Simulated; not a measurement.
# H2Cr, PBE: a self-consistent calculation at fixed positions

Program: an electronic-structure code (development build), plane waves with its own PAW datasets. The cell matches entry 4124683 of the Crystallography Open Database, at 1.035 times its volume per atom.

## Input

Lengths are in Å, energies in eV and positions fractional. Keys for the starting density, mixing and convergence are left out.

```yaml
crystal:
  lattice:
    - [0.0, 1.952496, 1.952496]
    - [1.952496, 0.0, 1.952496]
    - [1.952496, 1.952496, 0.0]
  atoms:
    - { symbol: H, position: [0.25, 0.25, 0.25] }
    - { symbol: H, position: [0.75, 0.75, 0.75] }
    - { symbol: Cr, position: [0.0, 0.0, 0.0] }
kpoints:
  mp_grid: { grid: [8, 8, 8], shift: [0.0, 0.0, 0.0] }
magnetization:
  spin_polarized: false
scf:
  occupations: { method: fermi_dirac }
  lower_state_search: "off"
hamiltonian:
  pseudopotentials: { kind: paw }
  xc: pbe
basis:
  ecutwfc: 420
```

## Result

- Free energy: -3409.0998 eV per cell, -1136.3666 eV per atom (its zero depends on the PAW datasets)
- Energy extrapolated to zero smearing: -3409.0775 eV per cell
- Valence electrons: 16
- k-points at the start of the run: 29
- Spin: not polarised

Electrons near each atom are the smooth valence density's integral over a sphere (radii in Å: H 0.66, Cr 1.40). The spheres may overlap, only waves up to 11 Å⁻¹ are summed, and the values aren't ionic charges.

| Atom | Electrons |
|---|---|
| H 1 | 0.85 |
| H 2 | 0.85 |
| Cr 3 | 14.55 |

Long-wave Fourier components of the smooth valence density, as its integral over the cell times exp(-iG·r), in electrons:

| h k l | d, Å | Re | Im |
|---|---|---|---|
| 0 0 1 | 2.255 | 7.45 | 0.00 |
| 0 1 0 | 2.255 | 7.45 | 0.00 |
| 1 0 0 | 2.255 | 7.45 | 0.00 |
| 1 1 1 | 2.255 | 7.45 | 0.00 |
| 0 1 1 | 1.952 | 5.56 | 0.00 |
| 1 0 1 | 1.952 | 5.56 | 0.00 |
| 1 1 0 | 1.952 | 5.56 | 0.00 |
| 1 2 1 | 1.381 | 4.31 | 0.00 |
| 2 1 1 | 1.381 | 4.31 | 0.00 |
| 0 1 -1 | 1.381 | 4.31 | 0.00 |
| 1 0 -1 | 1.381 | 4.31 | 0.00 |
| 1 1 2 | 1.381 | 4.31 | 0.00 |
| 1 -1 0 | 1.381 | 4.31 | 0.00 |
| 0 1 2 | 1.177 | 2.69 | 0.00 |

This state isn't known to be the ground state.
